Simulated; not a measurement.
# Zn4La2, a composed functional: a self-consistent calculation at fixed positions

Program: an electronic-structure code (development build), plane waves with its own PAW datasets. The cell is a slab in vacuum. It was generated, and needn't be a real material.

## Input

Lengths are in Å, energies in eV and positions fractional. Keys for the starting density, mixing and convergence are left out.

```yaml
crystal:
  lattice:
    - [5.886467, 0.0, 0.0]
    - [0.838503, 5.844777, 0.0]
    - [0.0, 0.0, 20.20482447]
  atoms:
    - { symbol: Zn, position: [0.764716, 0.141602, 0.48028122] }
    - { symbol: Zn, position: [0.071683, 0.376755, 0.55606085] }
    - { symbol: Zn, position: [0.041071, 0.689789, 0.46329744] }
    - { symbol: Zn, position: [0.468894, 0.152624, 0.5793084] }
    - { symbol: La, position: [0.547017, 0.6241, 0.5216211] }
    - { symbol: La, position: [0.276702, 0.140173, 0.4206916] }
kpoints:
  mp_grid: { grid: [3, 3, 1], shift: [0.5, 0.0, 0.0] }
magnetization:
  spin_polarized: false
scf:
  occupations: { method: fermi_dirac }
  lower_state_search: "off"
hamiltonian:
  pseudopotentials: { kind: paw }
  xc: { exchange: pbe, correlation: pbe }
efield:
  axis: 3
  dipole_correction: true
  amplitude: -0.231
basis:
  ecutwfc: 420
```

## Result

- Free energy: -25773.9419 eV per cell, -4295.6570 eV per atom (its zero depends on the PAW datasets)
- Energy extrapolated to zero smearing: -25773.8171 eV per cell
- Valence electrons: 70
- k-points at the start of the run: 5
- Spin: not polarised

Electrons near each atom are the smooth valence density's integral over a sphere (radii in Å: Zn 1.40, La 1.40). The spheres may overlap, only waves up to 11 Å⁻¹ are summed, and the values aren't ionic charges.

| Atom | Electrons |
|---|---|
| Zn 1 | 11.14 |
| Zn 2 | 11.09 |
| Zn 3 | 11.08 |
| Zn 4 | 11.08 |
| La 5 | 8.18 |
| La 6 | 8.15 |

Long-wave Fourier components of the smooth valence density, as its integral over the cell times exp(-iG·r), in electrons:

| h k l | d, Å | Re | Im |
|---|---|---|---|
| 0 0 1 | 20.205 | -65.0 | 2.05 |
| 0 0 2 | 10.102 | 51.6 | -3.61 |
| 0 0 3 | 6.735 | -33.9 | 4.16 |
| 0 1 0 | 5.845 | 0.58 | -15.2 |
| 1 0 0 | 5.827 | 1.62 | -4.24 |
| 0 1 1 | 5.615 | 4.67 | 10.5 |
| 0 1 -1 | 5.615 | -4.42 | 15.7 |
| 1 0 1 | 5.599 | -2.91 | -1.77 |
| 1 0 -1 | 5.599 | -1.77 | 7.26 |
| 0 1 2 | 5.059 | -10.2 | -2.78 |
| 0 1 -2 | 5.059 | 6.39 | -12.4 |
| 0 0 4 | 5.051 | 16.4 | -3.29 |
| 1 0 2 | 5.047 | 4.60 | 9.14 |
| 1 0 -2 | 5.047 | 3.66 | -6.83 |

This state isn't known to be the ground state.
